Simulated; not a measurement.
# O4CaGeP2, r2SCAN: a self-consistent calculation at fixed positions

Program: an electronic-structure code (development build), plane waves with its own PAW datasets. The cell is a known structure type with other elements put in, at an estimated volume. It was generated, and needn't be a real material.

## Input

Lengths are in Å, energies in eV and positions fractional. Keys for the starting density, mixing and convergence are left out.

```yaml
crystal:
  lattice:
    - [-2.700262, 2.700262, 3.463962]
    - [2.700262, -2.700262, 3.463962]
    - [2.700262, 2.700262, -3.463962]
  atoms:
    - { symbol: O, position: [0.348, 0.348, 0.398] }
    - { symbol: O, position: [0.652, 0.05, 0.0] }
    - { symbol: O, position: [0.95, 0.95, 0.602] }
    - { symbol: O, position: [0.05, 0.652, 0.0] }
    - { symbol: Ca, position: [0.5, 0.5, 0.0] }
    - { symbol: Ge, position: [0.0, 0.0, 0.0] }
    - { symbol: P, position: [0.75, 0.25, 0.5] }
    - { symbol: P, position: [0.25, 0.75, 0.5] }
kpoints:
  mp_grid: { grid: [4, 4, 5], shift: [0.5, 0.5, 0.0] }
magnetization:
  spin_polarized: false
scf:
  occupations: { method: fermi_dirac }
  lower_state_search: "off"
hamiltonian:
  pseudopotentials: { kind: paw }
  xc: r2scan
basis:
  ecutwfc: 500
```

## Result

- Free energy: -9912.5072 eV per cell, -1239.0634 eV per atom (its zero depends on the PAW datasets)
- Energy extrapolated to zero smearing: -9912.4637 eV per cell
- Valence electrons: 58
- k-points at the start of the run: 26
- Spin: not polarised

Electrons near each atom are the smooth valence density's integral over a sphere (radii in Å: O 0.95, Ca 1.40, Ge 1.40, P 1.39). The spheres may overlap, only waves up to 11 Å⁻¹ are summed, and the values aren't ionic charges.

| Atom | Electrons |
|---|---|
| O 1 | 5.71 |
| O 2 | 5.71 |
| O 3 | 5.71 |
| O 4 | 5.71 |
| Ca 5 | 8.40 |
| Ge 6 | 14.15 |
| P 7 | 4.59 |
| P 8 | 4.59 |

Long-wave Fourier components of the smooth valence density, as its integral over the cell times exp(-iG·r), in electrons:

| h k l | d, Å | Re | Im |
|---|---|---|---|
| 0 1 0 | 4.259 | 7.92 | 0.00 |
| 0 1 -1 | 4.259 | 7.92 | 0.00 |
| 1 0 0 | 4.259 | 7.92 | 0.00 |
| 1 0 -1 | 4.259 | 7.92 | 0.00 |
| 0 0 1 | 3.819 | 13.9 | 0.00 |
| 1 -1 0 | 3.819 | 13.9 | 0.00 |
| 1 1 -1 | 3.464 | 6.70 | 0.00 |
| 1 -1 1 | 2.700 | 3.67 | 0.00 |
| 1 -1 -1 | 2.700 | 3.67 | 0.00 |
| 0 2 -1 | 2.566 | 15.1 | -13.6 |
| 1 1 0 | 2.566 | 15.1 | 13.6 |
| 1 1 -2 | 2.566 | 15.1 | 13.7 |
| 2 0 -1 | 2.566 | 15.1 | -13.6 |
| 0 1 1 | 2.281 | 1.71 | 6.55 |

This state isn't known to be the ground state.
